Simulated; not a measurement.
# Rh6Ba3B6, PBEsol: a self-consistent calculation at fixed positions

Program: an electronic-structure code (development build), plane waves with its own PAW datasets. The cell is a slab in vacuum. It was generated, and needn't be a real material.

## Input

Lengths are in Å, energies in eV and positions fractional. Keys for the starting density, mixing and convergence are left out.

```yaml
crystal:
  lattice:
    - [6.184417, 0.0, 0.0]
    - [1.209059, 3.672277, 0.0]
    - [0.0, 0.0, 18.980218]
  atoms:
    - { symbol: Rh, position: [0.439734, 0.781687, 0.053822] }
    - { symbol: Rh, position: [0.23803, 0.86719, 0.235285] }
    - { symbol: Rh, position: [0.000197, 0.992721, 0.430522] }
    - { symbol: Rh, position: [0.355329, 0.321509, 0.144177] }
    - { symbol: Rh, position: [0.101136, 0.469623, 0.336953] }
    - { symbol: Rh, position: [0.901797, 0.551461, 0.531192] }
    - { symbol: Ba, position: [0.914499, 0.026233, 0.098335] }
    - { symbol: Ba, position: [0.685189, 0.130883, 0.274701] }
    - { symbol: Ba, position: [0.447493, 0.236693, 0.479463] }
    - { symbol: B, position: [0.343211, 0.321072, 0.040443] }
    - { symbol: B, position: [0.074888, 0.499078, 0.233235] }
    - { symbol: B, position: [0.883306, 0.560595, 0.422479] }
    - { symbol: B, position: [0.470248, 0.782191, 0.156461] }
    - { symbol: B, position: [0.260227, 0.907642, 0.350209] }
    - { symbol: B, position: [0.020596, 0.001744, 0.549677] }
kpoints:
  mp_grid: { grid: [3, 5, 1], shift: [0.5, 0.0, 0.0] }
magnetization:
  spin_polarized: false
scf:
  occupations: { method: fermi_dirac, width: 0.0237 }
  lower_state_search: "off"
hamiltonian:
  pseudopotentials: { kind: paw }
  xc: pbesol
basis:
  ecutwfc: 420
```

## Result

- Free energy: -56537.4743 eV per cell, -3769.1650 eV per atom (its zero depends on the PAW datasets)
- Energy extrapolated to zero smearing: -56537.4701 eV per cell
- Valence electrons: 150
- k-points at the start of the run: 8
- Spin: not polarised

Electrons near each atom are the smooth valence density's integral over a sphere (radii in Å: Rh 1.40, Ba 1.40, B 1.15). The spheres may overlap, only waves up to 11 Å⁻¹ are summed, and the values aren't ionic charges.

| Atom | Electrons |
|---|---|
| Rh 1 | 16.73 |
| Rh 2 | 16.76 |
| Rh 3 | 16.71 |
| Rh 4 | 16.91 |
| Rh 5 | 16.80 |
| Rh 6 | 16.48 |
| Ba 7 | 7.40 |
| Ba 8 | 7.44 |
| Ba 9 | 7.38 |
| B 10 | 3.03 |
| B 11 | 3.03 |
| B 12 | 3.14 |
| B 13 | 3.34 |
| B 14 | 2.81 |
| B 15 | 2.65 |

Long-wave Fourier components of the smooth valence density, as its integral over the cell times exp(-iG·r), in electrons:

| h k l | d, Å | Re | Im |
|---|---|---|---|
| 0 0 1 | 18.980 | -18.2 | -79.0 |
| 0 0 2 | 9.490 | 15.2 | -12.7 |
| 0 0 3 | 6.327 | -17.9 | -16.3 |
| 1 0 0 | 5.874 | 16.2 | -29.2 |
| 1 0 1 | 5.612 | -73.8 | -18.5 |
| 1 0 -1 | 5.612 | -14.5 | -12.4 |
| 1 0 2 | 4.995 | -0.88 | 46.0 |
| 1 0 -2 | 4.995 | 9.38 | -9.62 |
| 0 0 4 | 4.745 | 8.25 | -14.5 |
| 1 0 3 | 4.305 | -2.08 | 2.78 |
| 1 0 -3 | 4.305 | 3.04 | -8.93 |
| 0 0 5 | 3.796 | -12.3 | -5.60 |
| 1 0 4 | 3.691 | 3.45 | 6.68 |
| 1 0 -4 | 3.691 | -7.15 | 4.19 |

This state isn't known to be the ground state.
